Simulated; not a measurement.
# Co3B6Y2, PBE: a self-consistent calculation at fixed positions

Program: an electronic-structure code (development build), plane waves with its own PAW datasets. The cell is a known structure type with other elements put in, then strained and with its atoms displaced. It was generated, and needn't be a real material.

## Input

Lengths are in Å, energies in eV and positions fractional. Keys for the starting density, mixing and convergence are left out.

```yaml
crystal:
  lattice:
    - [3.861779, 4.381668, 0.009842]
    - [3.853693, -4.3745, 0.00598]
    - [-0.007143, -0.001546, -3.50355]
  atoms:
    - { symbol: Co, position: [0.235989, 0.238468, 0.006848] }
    - { symbol: Co, position: [0.767609, 0.76448, 0.999558] }
    - { symbol: B, position: [0.399879, 0.074247, 0.499964] }
    - { symbol: B, position: [0.610657, 0.922519, 0.50472] }
    - { symbol: B, position: [0.08195, 0.391995, 0.494405] }
    - { symbol: B, position: [0.921918, 0.602811, 0.492714] }
    - { symbol: B, position: [0.372557, 0.386054, 0.497247] }
    - { symbol: B, position: [0.623871, 0.619861, 0.503002] }
    - { symbol: "Y", position: [0.275152, 0.730326, 0.006528] }
    - { symbol: "Y", position: [0.723655, 0.274742, 0.995728] }
    - { symbol: Co, position: [0.002386, 0.998624, 0.497586] }
kpoints:
  mp_grid: { grid: [3, 3, 5], shift: [0.0, 0.0, 0.5] }
magnetization:
  spin_polarized: false
scf:
  occupations: { method: fermi_dirac }
  lower_state_search: "off"
hamiltonian:
  pseudopotentials: { kind: paw }
  xc: pbe
basis:
  ecutwfc: 420
```

## Result

- Free energy: -24016.6876 eV per cell, -2183.3352 eV per atom (its zero depends on the PAW datasets)
- Energy extrapolated to zero smearing: -24016.5760 eV per cell
- Valence electrons: 91
- k-points at the start of the run: 23
- Spin: not polarised

Electrons near each atom are the smooth valence density's integral over a sphere (radii in Å: Co 1.39, B 1.15, Y 1.40). The spheres may overlap, only waves up to 11 Å⁻¹ are summed, and the values aren't ionic charges.

| Atom | Electrons |
|---|---|
| Co 1 | 17.26 |
| Co 2 | 17.26 |
| B 3 | 3.18 |
| B 4 | 3.24 |
| B 5 | 3.27 |
| B 6 | 3.22 |
| B 7 | 3.27 |
| B 8 | 3.27 |
| Y 9 | 9.01 |
| Y 10 | 9.01 |
| Co 11 | 16.86 |

Long-wave Fourier components of the smooth valence density, as its integral over the cell times exp(-iG·r), in electrons:

| h k l | d, Å | Re | Im |
|---|---|---|---|
| 1 0 0 | 5.794 | 12.8 | -0.24 |
| 0 1 0 | 5.784 | 12.5 | 0.20 |
| 1 -1 0 | 4.378 | 30.4 | -0.43 |
| 1 1 0 | 3.858 | -7.38 | 0.38 |
| 0 0 1 | 3.503 | 15.7 | -0.94 |
| 1 0 -1 | 3.003 | -9.07 | 0.52 |
| 0 1 -1 | 3.000 | -9.92 | -0.04 |
| 0 1 1 | 2.993 | -10.4 | -0.22 |
| 1 0 1 | 2.993 | -11.1 | -0.22 |
| 2 0 0 | 2.897 | -19.3 | 0.01 |
| 0 2 0 | 2.892 | -19.1 | 1.03 |
| 1 -1 -1 | 2.737 | 2.64 | 0.47 |
| 1 -1 1 | 2.734 | 2.76 | -0.68 |
| 2 -1 0 | 2.732 | 17.0 | -0.44 |

This state isn't known to be the ground state.
